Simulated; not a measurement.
# Ba5Hg2Sb3BO2, r2SCAN: a self-consistent calculation at fixed positions

Program: an electronic-structure code (development build), plane waves with its own PAW datasets. The cell is a crystal's, with a point defect. It was generated, and needn't be a real material.

## Input

Lengths are in Å, energies in eV and positions fractional. Keys for the starting density, mixing and convergence are left out.

```yaml
crystal:
  lattice:
    - [0.001553, 4.976246, 0.002629]
    - [8.702179, -2.485405, 0.019975]
    - [-0.369801, 2.483204, -9.065342]
  atoms:
    - { symbol: Ba, position: [0.029162, 0.348843, 0.308931] }
    - { symbol: Ba, position: [0.994456, 0.65112, 0.705244] }
    - { symbol: Ba, position: [0.306792, 0.950528, 0.355464] }
    - { symbol: Ba, position: [0.716513, 0.036845, 0.647974] }
    - { symbol: Ba, position: [0.030769, 0.002459, 0.991833] }
    - { symbol: Hg, position: [0.255378, 0.387556, 0.886184] }
    - { symbol: Hg, position: [0.754668, 0.596907, 0.119777] }
    - { symbol: Sb, position: [0.327454, 0.717213, 0.000124] }
    - { symbol: B, position: [0.627319, 0.288022, 0.010358] }
    - { symbol: Sb, position: [0.385335, 0.346174, 0.577757] }
    - { symbol: Sb, position: [0.590179, 0.633377, 0.439002] }
    - { symbol: O, position: [0.128845, 0.948898, 0.6983] }
    - { symbol: O, position: [0.869266, 0.07707, 0.314356] }
kpoints:
  mp_grid: { grid: [4, 2, 2], shift: [0.5, 0.0, 0.0] }
magnetization:
  spin_polarized: false
scf:
  occupations: { method: gaussian, width: 0.018 }
  lower_state_search: "off"
hamiltonian:
  pseudopotentials: { kind: paw }
  xc: r2scan
basis:
  ecutwfc: 500
```

## Result

- Free energy: -78277.9802 eV per cell, -6021.3831 eV per atom (its zero depends on the PAW datasets)
- Energy extrapolated to zero smearing: -78277.9798 eV per cell
- Valence electrons: 150
- k-points at the start of the run: 8
- Spin: not polarised

Electrons near each atom are the smooth valence density's integral over a sphere (radii in Å: Ba 1.40, Hg 1.40, Sb 1.40, B 1.15, O 0.95). The spheres may overlap, only waves up to 11 Å⁻¹ are summed, and the values aren't ionic charges.

| Atom | Electrons |
|---|---|
| Ba 1 | 7.42 |
| Ba 2 | 7.39 |
| Ba 3 | 7.34 |
| Ba 4 | 7.36 |
| Ba 5 | 7.36 |
| Hg 6 | 18.58 |
| Hg 7 | 18.60 |
| Sb 8 | 13.18 |
| B 9 | 2.06 |
| Sb 10 | 13.18 |
| Sb 11 | 13.18 |
| O 12 | 5.61 |
| O 13 | 5.60 |

Long-wave Fourier components of the smooth valence density, as its integral over the cell times exp(-iG·r), in electrons:

| h k l | d, Å | Re | Im |
|---|---|---|---|
| 0 0 1 | 9.066 | 7.85 | 1.58 |
| 0 1 0 | 8.695 | -24.7 | 8.04 |
| 0 1 -1 | 6.415 | -22.2 | 8.14 |
| 0 1 1 | 6.144 | -1.11 | 11.9 |
| 1 0 0 | 4.641 | -3.72 | -12.1 |
| 1 -1 1 | 4.638 | -8.89 | 5.50 |
| 1 -1 0 | 4.613 | 29.8 | 4.88 |
| 1 0 1 | 4.612 | 36.3 | -9.17 |
| 0 0 2 | 4.533 | 17.3 | 0.16 |
| 0 2 0 | 4.347 | 9.31 | -4.17 |
| 0 1 -2 | 4.093 | -24.2 | 7.14 |
| 0 2 -1 | 3.988 | 18.7 | -0.32 |
| 0 1 2 | 3.950 | -3.45 | 10.1 |
| 0 2 1 | 3.856 | -25.0 | -3.18 |

This state isn't known to be the ground state.
